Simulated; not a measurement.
# Pd2Si2Th, PBE: a self-consistent calculation at fixed positions

Program: an electronic-structure code (development build), plane waves with its own PAW datasets. The cell matches entry 1539346 of the Crystallography Open Database, at 0.973 times its volume per atom.

## Input

Lengths are in Å, energies in eV and positions fractional. Keys for the starting density, mixing and convergence are left out.

```yaml
crystal:
  lattice:
    - [0.0, 4.148723, 0.0]
    - [4.148723, 0.0, 0.0]
    - [2.074361, 2.074361, -4.914656]
  atoms:
    - { symbol: Pd, position: [0.75, 0.25, 0.5] }
    - { symbol: Pd, position: [0.25, 0.75, 0.5] }
    - { symbol: Si, position: [0.375, 0.375, 0.25] }
    - { symbol: Si, position: [0.625, 0.625, 0.75] }
    - { symbol: Th, position: [0.0, 0.0, 0.0] }
kpoints:
  mp_grid: { grid: [5, 5, 4], shift: [0.0, 0.0, 0.0] }
magnetization:
  spin_polarized: false
scf:
  occupations: { method: fermi_dirac }
  lower_state_search: "off"
hamiltonian:
  pseudopotentials: { kind: paw }
  xc: pbe
basis:
  ecutwfc: 420
```

## Result

- Free energy: -28455.4358 eV per cell, -5691.0872 eV per atom (its zero depends on the PAW datasets)
- Energy extrapolated to zero smearing: -28455.3961 eV per cell
- Valence electrons: 56
- k-points at the start of the run: 33
- Spin: not polarised

Electrons near each atom are the smooth valence density's integral over a sphere (radii in Å: Pd 1.40, Si 1.40, Th 1.40). The spheres may overlap, only waves up to 11 Å⁻¹ are summed, and the values aren't ionic charges.

| Atom | Electrons |
|---|---|
| Pd 1 | 17.72 |
| Pd 2 | 17.72 |
| Si 3 | 3.85 |
| Si 4 | 3.85 |
| Th 5 | 8.54 |

Long-wave Fourier components of the smooth valence density, as its integral over the cell times exp(-iG·r), in electrons:

| h k l | d, Å | Re | Im |
|---|---|---|---|
| 0 0 1 | 4.915 | -22.7 | 0.00 |
| 0 1 0 | 3.822 | 3.09 | 0.00 |
| 0 1 1 | 3.822 | 3.09 | 0.00 |
| 1 0 0 | 3.822 | 3.09 | 0.00 |
| 1 0 1 | 3.822 | 3.09 | 0.00 |
| 1 1 1 | 2.934 | -17.3 | 0.00 |
| 1 -1 0 | 2.934 | -17.3 | 0.00 |
| 0 1 -1 | 2.571 | 3.46 | 0.00 |
| 1 0 -1 | 2.571 | 3.46 | 0.00 |
| 0 1 2 | 2.571 | 3.46 | 0.00 |
| 1 0 2 | 2.571 | 3.46 | 0.00 |
| 1 1 0 | 2.519 | 22.3 | 0.00 |
| 1 -1 1 | 2.519 | 22.3 | 0.00 |
| 1 -1 -1 | 2.519 | 22.3 | 0.00 |

This state isn't known to be the ground state.
